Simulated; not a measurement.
# Pd2Tl4, a composed functional: a self-consistent calculation at fixed positions

Program: an electronic-structure code (development build), plane waves with its own PAW datasets. The cell is strained, with displaced atoms. It was generated, and needn't be a real material.

## Input

Lengths are in Å, energies in eV and positions fractional. Keys for the starting density, mixing and convergence are left out.

```yaml
crystal:
  lattice:
    - [-3.409719, 3.383463, 2.962758]
    - [3.306207, -3.466108, 2.938392]
    - [3.424196, 3.480585, -3.059263]
  atoms:
    - { symbol: Pd, position: [0.292699, 0.23368, 0.015761] }
    - { symbol: Pd, position: [0.794244, 0.749105, 0.051442] }
    - { symbol: Tl, position: [0.67228, 0.1845, 0.818702] }
    - { symbol: Tl, position: [0.201835, 0.418378, 0.530082] }
    - { symbol: Tl, position: [0.323692, 0.908277, 0.166411] }
    - { symbol: Tl, position: [0.812812, 0.71306, 0.561396] }
kpoints:
  mp_grid: { grid: [4, 4, 4], shift: [0.5, 0.5, 0.0] }
magnetization:
  spin_polarized: false
scf:
  occupations: { method: gaussian, width: 0.0575 }
  lower_state_search: "off"
hamiltonian:
  pseudopotentials: { kind: paw }
  xc:
    exchange: { pbe: { weight: 1.0, kappa: 0.72, mu: 0.1298 } }
    correlation: pbe
basis:
  ecutwfc: 420
```

## Result

- Free energy: -58961.5836 eV per cell, -9826.9306 eV per atom (its zero depends on the PAW datasets)
- Energy extrapolated to zero smearing: -58961.5816 eV per cell
- Valence electrons: 88
- k-points at the start of the run: 32
- Spin: not polarised

Electrons near each atom are the smooth valence density's integral over a sphere (radii in Å: Pd 1.40, Tl 1.40). The spheres may overlap, only waves up to 11 Å⁻¹ are summed, and the values aren't ionic charges.

| Atom | Electrons |
|---|---|
| Pd 1 | 17.49 |
| Pd 2 | 17.32 |
| Tl 3 | 11.30 |
| Tl 4 | 11.25 |
| Tl 5 | 11.55 |
| Tl 6 | 11.36 |

Long-wave Fourier components of the smooth valence density, as its integral over the cell times exp(-iG·r), in electrons:

| h k l | d, Å | Re | Im |
|---|---|---|---|
| 0 0 1 | 4.812 | 19.5 | -0.28 |
| 1 -1 0 | 4.795 | 20.2 | -11.6 |
| 0 1 -1 | 4.535 | 4.19 | 0.27 |
| 1 0 -1 | 4.514 | 3.29 | -1.32 |
| 1 0 0 | 4.412 | -2.05 | -0.42 |
| 0 1 0 | 4.359 | 2.69 | 1.13 |
| 1 -1 1 | 3.431 | 5.20 | -17.3 |
| 1 -1 -1 | 3.364 | 13.5 | -9.83 |
| 1 1 -1 | 2.948 | 2.07 | -6.26 |
| 0 1 -2 | 2.763 | -24.1 | 1.46 |
| 1 0 -2 | 2.741 | 9.29 | -0.74 |
| 1 -2 1 | 2.720 | 12.0 | 7.12 |
| 2 -1 -1 | 2.707 | -21.2 | -7.79 |
| 2 -1 0 | 2.701 | 13.4 | 5.12 |

This state isn't known to be the ground state.
